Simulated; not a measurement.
# Hg2Pr2Cs2Se6, r2SCAN: a self-consistent calculation at fixed positions

Program: an electronic-structure code (development build), plane waves with its own PAW datasets. The cell is strained, with displaced atoms. It was generated, and needn't be a real material.

## Input

Lengths are in Å, energies in eV and positions fractional. Keys for the starting density, mixing and convergence are left out.

```yaml
crystal:
  lattice:
    - [4.337206, -0.002702, -0.032253]
    - [2.173504, -7.846171, -0.039441]
    - [0.083589, -0.03331, -11.199951]
  atoms:
    - { symbol: Hg, position: [0.435765, 0.131531, 0.735357] }
    - { symbol: Hg, position: [0.427136, 0.93223, 0.231637] }
    - { symbol: Pr, position: [0.082154, 0.96468, 0.989773] }
    - { symbol: Pr, position: [0.020547, 0.022052, 0.478747] }
    - { symbol: Cs, position: [0.650927, 0.516061, 0.755522] }
    - { symbol: Cs, position: [0.236016, 0.468907, 0.215426] }
    - { symbol: Se, position: [0.427747, 0.233239, 0.955564] }
    - { symbol: Se, position: [0.731611, 0.777967, 0.430199] }
    - { symbol: Se, position: [0.648743, 0.730755, 0.067782] }
    - { symbol: Se, position: [0.436127, 0.227497, 0.5395] }
    - { symbol: Se, position: [0.060341, 0.925573, 0.763184] }
    - { symbol: Se, position: [0.969795, 0.136206, 0.248178] }
kpoints:
  mp_grid: { grid: [4, 3, 2], shift: [0.5, 0.5, 0.5] }
magnetization:
  spin_polarized: false
scf:
  occupations: { method: fermi_dirac, width: 0.0284 }
  lower_state_search: standard
hamiltonian:
  pseudopotentials: { kind: paw }
  xc: r2scan
basis:
  ecutwfc: 500
```

## Result

- Free energy: -85804.6965 eV per cell, -7150.3914 eV per atom (its zero depends on the PAW datasets)
- Energy extrapolated to zero smearing: -85804.6587 eV per cell
- Valence electrons: 180
- k-points at the start of the run: 12
- Spin: not polarised

Electrons near each atom are the smooth valence density's integral over a sphere (radii in Å: Hg 1.40, Pr 1.40, Cs 1.40, Se 1.40). The spheres may overlap, only waves up to 11 Å⁻¹ are summed, and the values aren't ionic charges.

| Atom | Electrons |
|---|---|
| Hg 1 | 18.80 |
| Hg 2 | 18.91 |
| Pr 3 | 10.49 |
| Pr 4 | 10.52 |
| Cs 5 | 6.69 |
| Cs 6 | 6.72 |
| Se 7 | 15.07 |
| Se 8 | 15.10 |
| Se 9 | 15.20 |
| Se 10 | 15.34 |
| Se 11 | 15.23 |
| Se 12 | 15.44 |

Long-wave Fourier components of the smooth valence density, as the integral over the cell of the density times exp(-iG·r), in electrons:

| h k l | d, Å | Re | Im |
|---|---|---|---|
| 0 0 1 | 11.199 | 3.99 | -5.61 |
| 0 1 0 | 7.845 | 64.4 | -10.4 |
| 0 1 1 | 6.443 | 15.9 | 5.06 |
| 0 1 -1 | 6.407 | -24.4 | 7.01 |
| 0 0 2 | 5.599 | -11.4 | -2.32 |
| 0 1 2 | 4.570 | -17.3 | 9.24 |
| 0 1 -2 | 4.545 | -13.9 | 0.08 |
| 1 1 0 | 4.181 | -20.2 | -2.46 |
| 1 0 0 | 4.179 | -23.5 | -8.52 |
| 1 1 1 | 3.938 | -23.2 | -2.91 |
| 1 0 1 | 3.932 | 5.36 | -14.1 |
| 0 2 0 | 3.922 | -11.6 | -8.77 |
| 1 0 -1 | 3.899 | -15.8 | 0.09 |
| 1 1 -1 | 3.897 | 31.3 | -17.3 |

This state isn't known to be the ground state. Spin polarisation was switched off, and a magnetic state may lie much lower.
